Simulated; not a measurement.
# LaEu2, PBE: a self-consistent calculation at fixed positions

Program: an electronic-structure code (development build), plane waves with its own PAW datasets. The cell is a crystal's, with a point defect. It was generated, and needn't be a real material.

## Input

Lengths are in Å, energies in eV and positions fractional. Keys for the starting density, mixing and convergence are left out.

```yaml
crystal:
  lattice:
    - [8.864266, 0.220886, -0.230974]
    - [0.110443, 4.397581, -0.040602]
    - [-0.115487, -0.040602, 4.339322]
  atoms:
    - { symbol: La, position: [0.750878, 0.493308, 0.535766] }
    - { symbol: Eu, position: [0.000923, 0.01929, 0.999112] }
    - { symbol: Eu, position: [0.519692, 0.007832, 0.025009] }
kpoints:
  mp_grid: { grid: [2, 4, 4], shift: [0.5, 0.5, 0.0] }
magnetization:
  spin_polarized: false
scf:
  occupations: { method: fermi_dirac }
  lower_state_search: "off"
hamiltonian:
  pseudopotentials: { kind: paw }
  xc: pbe
basis:
  ecutwfc: 420
```

## Result

- Free energy: -23768.0118 eV per cell, -7922.6706 eV per atom (its zero depends on the PAW datasets)
- Energy extrapolated to zero smearing: -23767.0270 eV per cell
- Valence electrons: 45
- k-points at the start of the run: 16
- Spin: not polarised

Electrons near each atom are the smooth valence density's integral over a sphere (radii in Å: La 1.40, Eu 1.40). The spheres may overlap, only waves up to 11 Å⁻¹ are summed, and the values aren't ionic charges.

| Atom | Electrons |
|---|---|
| La 1 | 8.19 |
| Eu 2 | 14.67 |
| Eu 3 | 14.68 |

Long-wave Fourier components of the smooth valence density, as its integral over the cell times exp(-iG·r), in electrons:

| h k l | d, Å | Re | Im |
|---|---|---|---|
| 1 0 0 | 8.847 | 0.17 | 11.5 |
| 2 0 0 | 4.423 | 18.1 | -3.13 |
| 0 1 0 | 4.393 | 18.2 | -2.39 |
| 0 0 1 | 4.334 | 18.3 | -0.43 |
| 1 1 0 | 4.014 | 0.32 | -5.20 |
| 1 0 -1 | 3.975 | 1.27 | -6.03 |
| 1 -1 0 | 3.860 | -0.33 | -3.22 |
| 1 0 1 | 3.815 | -0.79 | -1.98 |
| 2 1 0 | 3.197 | 24.2 | -4.18 |
| 2 0 -1 | 3.180 | 24.4 | -0.17 |
| 0 1 -1 | 3.111 | 23.7 | 0.90 |
| 0 1 1 | 3.060 | 23.3 | -3.88 |
| 2 -1 0 | 3.043 | 23.3 | -1.07 |
| 2 0 1 | 3.018 | 22.5 | -4.80 |

This state isn't known to be the ground state.
